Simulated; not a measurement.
# Ga4Zn4Mg2, a composed functional: a self-consistent calculation at fixed positions

Program: an electronic-structure code (development build), plane waves with its own PAW datasets. The cell is a known structure type with other elements put in, then strained and with its atoms displaced. It was generated, and needn't be a real material.

## Input

Lengths are in Å, energies in eV and positions fractional. Keys for the starting density, mixing and convergence are left out.

```yaml
crystal:
  lattice:
    - [6.541942, -0.075747, -0.080679]
    - [-0.075747, 6.369531, -0.077446]
    - [-0.047552, -0.045646, 3.833005]
  atoms:
    - { symbol: Ga, position: [0.345124, 0.894221, 0.975772] }
    - { symbol: Ga, position: [0.126503, 0.371319, 0.976113] }
    - { symbol: Ga, position: [0.622263, 0.104606, 0.987441] }
    - { symbol: Ga, position: [0.901579, 0.629256, 0.977593] }
    - { symbol: Zn, position: [0.181492, 0.702681, 0.495296] }
    - { symbol: Zn, position: [0.332181, 0.192213, 0.506103] }
    - { symbol: Zn, position: [0.844225, 0.298944, 0.553376] }
    - { symbol: Zn, position: [0.695981, 0.791436, 0.455749] }
    - { symbol: Mg, position: [0.001433, 0.037923, 0.983749] }
    - { symbol: Mg, position: [0.495515, 0.491333, 0.940686] }
kpoints:
  mp_grid: { grid: [3, 3, 5], shift: [0.5, 0.0, 0.0] }
magnetization:
  spin_polarized: false
scf:
  occupations: { method: cold, width: 0.1461 }
  lower_state_search: "off"
hamiltonian:
  pseudopotentials: { kind: paw }
  xc: { exchange: { pbe: 0.44, rpbe: 0.56 }, correlation: pbe }
basis:
  ecutwfc: 420
```

## Result

- Free energy: -32280.1091 eV per cell, -3228.0109 eV per atom (its zero depends on the PAW datasets)
- Energy extrapolated to zero smearing: -32280.1103 eV per cell
- Valence electrons: 120
- k-points at the start of the run: 23
- Spin: not polarised

Electrons near each atom are the smooth valence density's integral over a sphere (radii in Å: Ga 1.40, Zn 1.40, Mg 1.40). The spheres may overlap, only waves up to 11 Å⁻¹ are summed, and the values aren't ionic charges.

| Atom | Electrons |
|---|---|
| Ga 1 | 12.40 |
| Ga 2 | 12.51 |
| Ga 3 | 12.33 |
| Ga 4 | 12.38 |
| Zn 5 | 11.33 |
| Zn 6 | 11.35 |
| Zn 7 | 11.34 |
| Zn 8 | 11.23 |
| Mg 9 | 9.45 |
| Mg 10 | 9.12 |

Long-wave Fourier components of the smooth valence density, as its integral over the cell times exp(-iG·r), in electrons:

| h k l | d, Å | Re | Im |
|---|---|---|---|
| 1 0 0 | 6.539 | 4.40 | -3.56 |
| 0 1 0 | 6.367 | 2.32 | -2.17 |
| 1 -1 0 | 4.617 | -10.9 | -0.89 |
| 1 1 0 | 4.508 | -12.2 | 0.05 |
| 0 0 1 | 3.831 | 18.8 | 9.63 |
| 1 0 -1 | 3.342 | 0.57 | -2.93 |
| 0 1 -1 | 3.319 | -3.67 | 0.87 |
| 1 0 1 | 3.270 | 2.44 | -0.97 |
| 2 0 0 | 3.269 | -6.05 | 2.63 |
| 0 1 1 | 3.248 | 7.64 | -5.95 |
| 0 2 0 | 3.183 | -11.1 | -3.81 |
| 1 1 -1 | 2.971 | -2.45 | -3.79 |
| 1 -1 -1 | 2.948 | -1.96 | 3.56 |
| 1 -1 1 | 2.948 | -0.23 | -2.38 |

This state isn't known to be the ground state.
